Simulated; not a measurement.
# S, PBE: a self-consistent calculation at fixed positions

Program: an electronic-structure code (development build), plane waves with its own PAW datasets. The system is an isolated atom, molecule or cluster in a periodic box.

## Input

Lengths are in Å, energies in eV and positions fractional. Keys for the starting density, mixing and convergence are left out.

```yaml
crystal:
  lattice:
    - [11.154059, 0.0, 0.0]
    - [0.0, 8.354908, 0.0]
    - [0.0, 0.0, 10.016877]
  atoms:
    - { symbol: S, position: [0.406758, 0.559296, 0.360609] }
kpoints:
  mp_grid: { grid: [1, 1, 1], shift: [0.0, 0.0, 0.0] }
magnetization:
  spin_polarized: false
scf:
  occupations: { method: fermi_dirac, width: 0.1009 }
  lower_state_search: "off"
hamiltonian:
  pseudopotentials: { kind: paw }
  xc: pbe
basis:
  ecutwfc: 420
```

## Result

- Free energy: -898.3533 eV per cell, -898.3533 eV per atom (its zero depends on the PAW datasets)
- Energy extrapolated to zero smearing: -898.1606 eV per cell
- Valence electrons: 6
- k-points at the start of the run: 1
- Spin: not polarised

Electrons near each atom are the smooth valence density's integral over a sphere (radii in Å: S 1.32). The spheres may overlap, only waves up to 11 Å⁻¹ are summed, and the values aren't ionic charges.

| Atom | Electrons |
|---|---|
| S 1 | 4.69 |

Long-wave Fourier components of the smooth valence density, as its integral over the cell times exp(-iG·r), in electrons:

| h k l | d, Å | Re | Im |
|---|---|---|---|
| 1 0 0 | 11.154 | -4.68 | -3.10 |
| 0 0 1 | 10.017 | -3.53 | -4.24 |
| 0 1 0 | 8.355 | -4.96 | 1.94 |
| 1 0 1 | 7.453 | 0.56 | 5.14 |
| 1 0 -1 | 7.453 | 4.95 | -1.48 |
| 1 1 0 | 6.687 | 4.87 | 1.06 |
| 1 -1 0 | 6.687 | 2.87 | 4.08 |
| 0 1 1 | 6.416 | 4.30 | 2.37 |
| 0 1 -1 | 6.416 | 1.56 | -4.66 |
| 2 0 0 | 5.577 | 1.79 | 4.24 |
| 1 1 1 | 5.562 | -2.13 | -4.08 |
| 1 1 -1 | 5.562 | -3.63 | 2.83 |
| 1 -1 1 | 5.562 | 1.20 | -4.44 |
| 1 -1 -1 | 5.562 | -4.58 | -0.38 |

This state isn't known to be the ground state.
